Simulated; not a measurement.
# PtO2H2, PBE with spin-orbit coupling: a self-consistent calculation at fixed positions

Program: an electronic-structure code (development build), plane waves with its own PAW datasets. The cell is a known structure type with other elements put in, at an estimated volume. It was generated, and needn't be a real material.

## Input

Lengths are in Å, energies in eV and positions fractional. Keys for the starting density, mixing and convergence are left out.

```yaml
crystal:
  lattice:
    - [1.641333, 2.84287, 0.0]
    - [-1.641333, 2.84287, 0.0]
    - [0.0, 0.0, 4.525029]
  atoms:
    - { symbol: Pt, position: [0.0, 0.0, 0.0] }
    - { symbol: O, position: [0.3333, 0.3334, 0.226] }
    - { symbol: O, position: [0.6667, 0.6666, 0.774] }
    - { symbol: H, position: [0.3333, 0.3334, 0.446] }
    - { symbol: H, position: [0.6667, 0.6666, 0.554] }
kpoints:
  mp_grid: { grid: [6, 6, 4], shift: [0.0, 0.0, 0.0] }
magnetization:
  noncollinear: true
  spin_orbit: true
scf:
  occupations: { method: methfessel_paxton, width: 0.0454 }
hamiltonian:
  pseudopotentials: { kind: paw_fr }
  xc: pbe
basis:
  ecutwfc: 420
```

## Result

- Free energy: -13720.0547 eV per cell, -2744.0109 eV per atom (its zero depends on the PAW datasets)
- Energy extrapolated to zero smearing: -13720.0547 eV per cell
- Valence electrons: 32
- k-points at the start of the run: 47
- Spin: spinor wavefunctions, with every site's spin moment under 0.01 μB

Electrons near each atom are the smooth valence density's integral over a sphere (radii in Å: Pt 1.40, O 0.95, H 0.66). The spheres may overlap, only waves up to 11 Å⁻¹ are summed, and the values aren't ionic charges.

| Atom | Electrons |
|---|---|
| Pt 1 | 17.05 |
| O 2 | 5.81 |
| O 3 | 5.81 |
| H 4 | 0.99 |
| H 5 | 0.99 |

Long-wave Fourier components of the smooth valence density, as its integral over the cell times exp(-iG·r), in electrons:

| h k l | d, Å | Re | Im |
|---|---|---|---|
| 0 0 1 | 4.525 | 14.4 | 0.00 |
| 0 1 0 | 2.843 | 5.59 | 0.00 |
| 1 0 0 | 2.843 | 5.60 | 0.00 |
| 1 1 0 | 2.843 | 5.60 | 0.00 |
| 0 1 1 | 2.407 | 1.76 | 0.00 |
| 0 1 -1 | 2.407 | 15.0 | 0.00 |
| 1 0 1 | 2.407 | 1.76 | 0.00 |
| 1 0 -1 | 2.407 | 15.0 | 0.00 |
| 1 1 1 | 2.407 | 15.0 | 0.00 |
| 1 1 -1 | 2.407 | 1.76 | 0.00 |
| 0 0 2 | 2.263 | 1.65 | 0.00 |
| 0 1 2 | 1.770 | 6.35 | 0.00 |
| 0 1 -2 | 1.770 | 8.15 | 0.00 |
| 1 0 2 | 1.770 | 6.35 | 0.00 |

This state isn't known to be the ground state.
